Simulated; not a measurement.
# Hg2La2Cs2Se6, r2SCAN: a self-consistent calculation at fixed positions

Program: an electronic-structure code (development build), plane waves with its own PAW datasets. The cell matches entry 4313796 of the Crystallography Open Database, at 1.027 times its volume per atom.

## Input

Lengths are in Å, energies in eV and positions fractional. Keys for the starting density, mixing and convergence are left out.

```yaml
crystal:
  lattice:
    - [4.439598, 0.0, 0.0]
    - [2.219799, -7.934361, 0.0]
    - [0.0, 0.0, -11.507319]
  atoms:
    - { symbol: Hg, position: [0.45581, 0.08838, 0.75] }
    - { symbol: Hg, position: [0.54419, 0.91162, 0.25] }
    - { symbol: La, position: [0.0, 0.0, 0.0] }
    - { symbol: La, position: [0.0, 0.0, 0.5] }
    - { symbol: Cs, position: [0.74254, 0.51492, 0.75] }
    - { symbol: Cs, position: [0.25746, 0.48508, 0.25] }
    - { symbol: Se, position: [0.37349, 0.25302, 0.9474] }
    - { symbol: Se, position: [0.62651, 0.74698, 0.4474] }
    - { symbol: Se, position: [0.62651, 0.74698, 0.0526] }
    - { symbol: Se, position: [0.37349, 0.25302, 0.5526] }
    - { symbol: Se, position: [0.06187, 0.87626, 0.75] }
    - { symbol: Se, position: [0.93813, 0.12374, 0.25] }
kpoints:
  mp_grid: { grid: [4, 3, 2], shift: [0.5, 0.5, 0.5] }
magnetization:
  spin_polarized: false
scf:
  occupations: { method: fermi_dirac, width: 0.0812 }
  lower_state_search: "off"
hamiltonian:
  pseudopotentials: { kind: paw }
  xc: r2scan
basis:
  ecutwfc: 500
```

## Result

- Free energy: -84443.8327 eV per cell, -7036.9861 eV per atom (its zero depends on the PAW datasets)
- Energy extrapolated to zero smearing: -84443.8327 eV per cell
- Valence electrons: 176
- k-points at the start of the run: 6
- Spin: not polarised

Electrons near each atom are the smooth valence density's integral over a sphere (radii in Å: Hg 1.40, La 1.40, Cs 1.40, Se 1.40). The spheres may overlap, only waves up to 11 Å⁻¹ are summed, and the values aren't ionic charges.

| Atom | Electrons |
|---|---|
| Hg 1 | 18.61 |
| Hg 2 | 18.61 |
| La 3 | 8.12 |
| La 4 | 8.12 |
| Cs 5 | 6.69 |
| Cs 6 | 6.69 |
| Se 7 | 15.06 |
| Se 8 | 15.06 |
| Se 9 | 15.06 |
| Se 10 | 15.06 |
| Se 11 | 15.08 |
| Se 12 | 15.08 |

Long-wave Fourier components of the smooth valence density, as its integral over the cell times exp(-iG·r), in electrons:

| h k l | d, Å | Re | Im |
|---|---|---|---|
| 0 1 0 | 7.934 | 55.3 | 0.00 |
| 0 1 1 | 6.532 | 16.1 | 0.00 |
| 0 1 -1 | 6.532 | -16.1 | 0.00 |
| 0 0 2 | 5.754 | -14.8 | 0.00 |
| 0 1 2 | 4.658 | -23.2 | 0.00 |
| 0 1 -2 | 4.658 | -23.2 | 0.00 |
| 1 0 0 | 4.275 | -30.4 | 0.00 |
| 1 1 0 | 4.275 | -30.4 | 0.00 |
| 1 0 1 | 4.008 | 20.5 | 0.00 |
| 1 0 -1 | 4.008 | -20.5 | 0.00 |
| 1 1 1 | 4.008 | -20.5 | 0.00 |
| 1 1 -1 | 4.008 | 20.5 | 0.00 |
| 0 2 0 | 3.967 | -16.5 | 0.00 |
| 0 2 1 | 3.751 | 2.19 | 0.00 |

This state isn't known to be the ground state.
